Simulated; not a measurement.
# Nd4Sr4Li4, RPBE: a self-consistent calculation at fixed positions

Program: an electronic-structure code (development build), plane waves with its own PAW datasets. The cell is a known structure type with other elements put in, then strained and with its atoms displaced. It was generated, and needn't be a real material.

## Input

Lengths are in Å, energies in eV and positions fractional. Keys for the starting density, mixing and convergence are left out.

```yaml
crystal:
  lattice:
    - [8.268508, -0.003848, -0.078097]
    - [-0.002273, 4.811895, -0.000186]
    - [-0.082126, -0.000332, 8.529259]
  atoms:
    - { symbol: Nd, position: [0.289976, 0.260349, 0.412829] }
    - { symbol: Nd, position: [0.22354, 0.754513, 0.89583] }
    - { symbol: Nd, position: [0.736838, 0.238045, 0.099787] }
    - { symbol: Nd, position: [0.727066, 0.756873, 0.588581] }
    - { symbol: Sr, position: [0.01499, 0.214957, 0.71502] }
    - { symbol: Sr, position: [0.486227, 0.72704, 0.225302] }
    - { symbol: Sr, position: [0.505755, 0.238487, 0.805032] }
    - { symbol: Sr, position: [0.98913, 0.775337, 0.312581] }
    - { symbol: Li, position: [0.169279, 0.226086, 0.097864] }
    - { symbol: Li, position: [0.319038, 0.762496, 0.568041] }
    - { symbol: Li, position: [0.636555, 0.235498, 0.439521] }
    - { symbol: Li, position: [0.821598, 0.726529, 0.900221] }
kpoints:
  mp_grid: { grid: [2, 4, 2], shift: [0.0, 0.0, 0.5] }
magnetization:
  spin_polarized: false
scf:
  occupations: { method: gaussian, width: 0.0479 }
  lower_state_search: "off"
hamiltonian:
  pseudopotentials: { kind: paw }
  xc: rpbe
basis:
  ecutwfc: 420
```

## Result

- Free energy: -44375.3424 eV per cell, -3697.9452 eV per atom (its zero depends on the PAW datasets)
- Energy extrapolated to zero smearing: -44375.2737 eV per cell
- Valence electrons: 108
- k-points at the start of the run: 8
- Spin: not polarised

Electrons near each atom are the smooth valence density's integral over a sphere (radii in Å: Nd 1.40, Sr 1.40, Li 1.40). The spheres may overlap, only waves up to 11 Å⁻¹ are summed, and the values aren't ionic charges.

| Atom | Electrons |
|---|---|
| Nd 1 | 11.65 |
| Nd 2 | 11.60 |
| Nd 3 | 11.58 |
| Nd 4 | 11.62 |
| Sr 5 | 8.14 |
| Sr 6 | 8.17 |
| Sr 7 | 8.15 |
| Sr 8 | 8.10 |
| Li 9 | 2.75 |
| Li 10 | 2.89 |
| Li 11 | 2.92 |
| Li 12 | 2.78 |

Long-wave Fourier components of the smooth valence density, as its integral over the cell times exp(-iG·r), in electrons:

| h k l | d, Å | Re | Im |
|---|---|---|---|
| 0 0 1 | 8.528 | -2.83 | 0.57 |
| 1 0 0 | 8.267 | -4.34 | -0.63 |
| 1 0 -1 | 5.993 | -0.66 | -2.73 |
| 1 0 1 | 5.880 | 1.52 | 3.59 |
| 0 1 0 | 4.812 | 3.40 | 0.05 |
| 0 0 2 | 4.264 | -3.40 | 3.93 |
| 0 1 -1 | 4.191 | 0.56 | -3.96 |
| 0 1 1 | 4.191 | -0.71 | -0.68 |
| 1 -1 0 | 4.160 | 2.91 | -2.96 |
| 1 1 0 | 4.157 | 2.50 | 4.57 |
| 2 0 0 | 4.134 | -13.4 | -2.99 |
| 1 0 -2 | 3.820 | -25.2 | 0.32 |
| 1 0 2 | 3.761 | 21.5 | 1.39 |
| 1 -1 -1 | 3.753 | -21.6 | -0.63 |

This state isn't known to be the ground state.
